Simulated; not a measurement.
# Cl2O8Yb2, PBE: a self-consistent calculation at fixed positions

Program: an electronic-structure code (development build), plane waves with its own PAW datasets. The cell is a known structure type with other elements put in, at an estimated volume. It was generated, and needn't be a real material.

## Input

Lengths are in Å, energies in eV and positions fractional. Keys for the starting density, mixing and convergence are left out.

```yaml
crystal:
  lattice:
    - [0.0, 4.703282, 0.0]
    - [4.703282, 0.0, 0.0]
    - [2.351641, 2.351641, -5.42066]
  atoms:
    - { symbol: Cl, position: [0.375, 0.125, 0.75] }
    - { symbol: Cl, position: [0.625, 0.875, 0.25] }
    - { symbol: O, position: [0.1554, 0.8286, 0.84] }
    - { symbol: O, position: [0.3286, 0.0046, 0.34] }
    - { symbol: O, position: [0.5046, 0.3314, 0.84] }
    - { symbol: O, position: [0.8314, 0.6554, 0.34] }
    - { symbol: O, position: [0.8446, 0.1714, 0.16] }
    - { symbol: O, position: [0.6714, 0.9954, 0.66] }
    - { symbol: O, position: [0.4954, 0.6686, 0.16] }
    - { symbol: O, position: [0.1686, 0.3446, 0.66] }
    - { symbol: Yb, position: [0.875, 0.625, 0.75], spin: 1.0 }
    - { symbol: Yb, position: [0.125, 0.375, 0.25], spin: 1.0 }
kpoints:
  mp_grid: { grid: [4, 4, 4], shift: [0.0, 0.0, 0.5] }
magnetization:
  spin_polarized: true
scf:
  occupations: { method: fermi_dirac }
hamiltonian:
  pseudopotentials: { kind: paw }
  xc: pbe
basis:
  ecutwfc: 420
```

## Result

- Free energy: -34269.2625 eV per cell, -2855.7719 eV per atom (its zero depends on the PAW datasets)
- Energy extrapolated to zero smearing: -34269.1714 eV per cell
- Valence electrons: 110
- k-points at the start of the run: 12
- Spin: collinear, with every site's spin moment under 0.01 μB

Electrons near each atom are the smooth valence density's integral over a sphere (radii in Å: Cl 1.28, O 0.95, Yb 1.40). The spheres may overlap, only waves up to 11 Å⁻¹ are summed, and the values aren't ionic charges.

| Atom | Electrons |
|---|---|
| Cl 1 | 9.74 |
| Cl 2 | 9.74 |
| O 3 | 6.00 |
| O 4 | 6.00 |
| O 5 | 6.00 |
| O 6 | 6.00 |
| O 7 | 6.00 |
| O 8 | 6.00 |
| O 9 | 6.00 |
| O 10 | 6.00 |
| Yb 11 | 22.94 |
| Yb 12 | 22.94 |

Long-wave Fourier components of the smooth valence density, as its integral over the cell times exp(-iG·r), in electrons:

| h k l | d, Å | Re | Im |
|---|---|---|---|
| 0 1 0 | 4.315 | -16.6 | 0.00 |
| 0 1 1 | 4.315 | -16.6 | 0.00 |
| 1 0 0 | 4.315 | 16.6 | 0.00 |
| 1 0 1 | 4.315 | -16.6 | 0.00 |
| 0 1 2 | 2.866 | 10.8 | 0.00 |
| 0 1 -1 | 2.866 | 10.8 | 0.00 |
| 1 0 2 | 2.866 | -10.8 | 0.00 |
| 1 0 -1 | 2.866 | 10.8 | 0.00 |
| 1 1 0 | 2.835 | -37.4 | 0.00 |
| 1 1 2 | 2.835 | 37.4 | 0.00 |
| 1 -1 1 | 2.835 | 37.4 | 0.00 |
| 1 -1 -1 | 2.835 | -37.4 | 0.00 |
| 0 0 2 | 2.710 | -50.5 | 0.00 |
| 0 2 1 | 2.352 | 8.53 | 0.00 |

This state isn't known to be the ground state.
